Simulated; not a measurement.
# Cu2Al2Se4, PBE +U: a self-consistent calculation at fixed positions

Program: an electronic-structure code (development build), plane waves with its own PAW datasets. The cell is a known structure type with other elements put in, at an estimated volume. It was generated, and needn't be a real material.

## Input

Lengths are in Å, energies in eV and positions fractional. Keys for the starting density, mixing and convergence are left out.

```yaml
crystal:
  lattice:
    - [0.0, 5.593801, 0.0]
    - [5.593801, 0.0, 0.0]
    - [2.796901, 2.796901, -5.476757]
  atoms:
    - { symbol: Cu, position: [0.0, 0.0, 0.0] }
    - { symbol: Cu, position: [0.75, 0.25, 0.5] }
    - { symbol: Al, position: [0.5, 0.5, 0.0] }
    - { symbol: Al, position: [0.25, 0.75, 0.5] }
    - { symbol: Se, position: [0.375, 0.393, 0.75] }
    - { symbol: Se, position: [0.607, 0.125, 0.25] }
    - { symbol: Se, position: [0.875, 0.857, 0.75] }
    - { symbol: Se, position: [0.143, 0.625, 0.25] }
kpoints:
  mp_grid: { grid: [4, 4, 4], shift: [0.0, 0.0, 0.0] }
magnetization:
  spin_polarized: true
scf:
  occupations: { method: fermi_dirac, width: 0.0622 }
hamiltonian:
  pseudopotentials: { kind: paw }
  xc: pbe
  hubbard:
    projectors: all-electron-ortho-atomic
    sites: [{ species: Cu, l: d, u_eff: 2.14 }]
    double_counting: amf
basis:
  ecutwfc: 420
```

## Result

- Free energy: -36206.4271 eV per cell, -4525.8034 eV per atom (its zero depends on the PAW datasets)
- Energy extrapolated to zero smearing: -36206.4271 eV per cell
- Valence electrons: 108
- k-points at the start of the run: 13
- Spin: collinear, with every site's spin moment under 0.01 μB

Electrons near each atom are the smooth valence density's integral over a sphere (radii in Å: Cu 1.40, Al 1.40, Se 1.40). The spheres may overlap, only waves up to 11 Å⁻¹ are summed, and the values aren't ionic charges.

| Atom | Electrons |
|---|---|
| Cu 1 | 18.49 |
| Cu 2 | 18.49 |
| Al 3 | 2.40 |
| Al 4 | 2.40 |
| Se 5 | 15.26 |
| Se 6 | 15.26 |
| Se 7 | 15.26 |
| Se 8 | 15.26 |

Long-wave Fourier components of the smooth valence density, as its integral over the cell times exp(-iG·r), in electrons:

| h k l | d, Å | Re | Im |
|---|---|---|---|
| 0 1 0 | 4.982 | 13.3 | -13.3 |
| 0 1 1 | 4.982 | 13.3 | 13.3 |
| 1 0 0 | 4.982 | 13.3 | 13.3 |
| 1 0 1 | 4.982 | 13.3 | -13.3 |
| 1 1 2 | 3.207 | 31.2 | -45.2 |
| 1 -1 1 | 3.207 | 31.2 | 45.2 |
| 1 -1 -1 | 3.207 | 31.2 | -45.2 |
| 1 1 0 | 3.207 | 31.2 | 45.2 |
| 0 1 2 | 3.058 | 16.0 | -16.0 |
| 1 0 2 | 3.058 | 16.0 | 16.0 |
| 0 1 -1 | 3.058 | 16.0 | 16.0 |
| 1 0 -1 | 3.058 | 16.0 | -16.0 |
| 0 2 1 | 2.797 | -12.1 | 0.00 |
| 2 0 1 | 2.797 | -12.1 | 0.00 |

This state isn't known to be the ground state.
